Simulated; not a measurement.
# CuB2Ir3, r2SCAN: a self-consistent calculation at fixed positions

Program: an electronic-structure code (development build), plane waves with its own PAW datasets. The cell is a known structure type with other elements put in, then strained and with its atoms displaced. It was generated, and needn't be a real material.

## Input

Lengths are in Å, energies in eV and positions fractional. Keys for the starting density, mixing and convergence are left out.

```yaml
crystal:
  lattice:
    - [5.154283, -0.115816, -0.05527]
    - [-2.677441, 4.426585, 0.038438]
    - [-0.030534, 0.006891, 2.848282]
  atoms:
    - { symbol: Cu, position: [0.951824, 0.988149, 0.976612] }
    - { symbol: B, position: [0.336938, 0.697147, 0.011891] }
    - { symbol: B, position: [0.677528, 0.318436, 0.99744] }
    - { symbol: Ir, position: [0.505514, 0.010424, 0.484156] }
    - { symbol: Ir, position: [0.499657, 0.51502, 0.473966] }
    - { symbol: Ir, position: [0.002369, 0.493149, 0.551878] }
kpoints:
  mp_grid: { grid: [4, 4, 6], shift: [0.5, 0.0, 0.0] }
magnetization:
  spin_polarized: false
scf:
  occupations: { method: fermi_dirac, width: 0.0102 }
  lower_state_search: "off"
hamiltonian:
  pseudopotentials: { kind: paw }
  xc: r2scan
basis:
  ecutwfc: 500
```

## Result

- Free energy: -42787.1107 eV per cell, -7131.1851 eV per atom (its zero depends on the PAW datasets)
- Energy extrapolated to zero smearing: -42787.1104 eV per cell
- Valence electrons: 76
- k-points at the start of the run: 48
- Spin: not polarised

Electrons near each atom are the smooth valence density's integral over a sphere (radii in Å: Cu 1.40, B 1.15, Ir 1.40). The spheres may overlap, only waves up to 11 Å⁻¹ are summed, and the values aren't ionic charges.

| Atom | Electrons |
|---|---|
| Cu 1 | 18.43 |
| B 2 | 4.16 |
| B 3 | 4.12 |
| Ir 4 | 17.28 |
| Ir 5 | 16.71 |
| Ir 6 | 17.13 |

Long-wave Fourier components of the smooth valence density, as its integral over the cell times exp(-iG·r), in electrons:

| h k l | d, Å | Re | Im |
|---|---|---|---|
| 1 -1 0 | 4.526 | 0.35 | 5.42 |
| 0 1 0 | 4.365 | 2.04 | 1.13 |
| 1 0 0 | 4.350 | 0.87 | 5.26 |
| 0 0 1 | 2.848 | -11.1 | 2.57 |
| 1 -2 0 | 2.584 | 7.01 | -1.12 |
| 2 -1 0 | 2.575 | 5.28 | 6.50 |
| 1 1 0 | 2.486 | 6.09 | 4.57 |
| 1 -1 -1 | 2.433 | 19.2 | 3.10 |
| 1 0 -1 | 2.400 | 19.9 | -2.67 |
| 0 1 1 | 2.390 | 19.3 | 1.00 |
| 1 -1 1 | 2.388 | 18.2 | 0.91 |
| 0 1 -1 | 2.381 | 19.0 | 1.17 |
| 1 0 1 | 2.365 | 18.5 | 9.99 |
| 2 -2 0 | 2.263 | 31.8 | 6.55 |

This state isn't known to be the ground state.
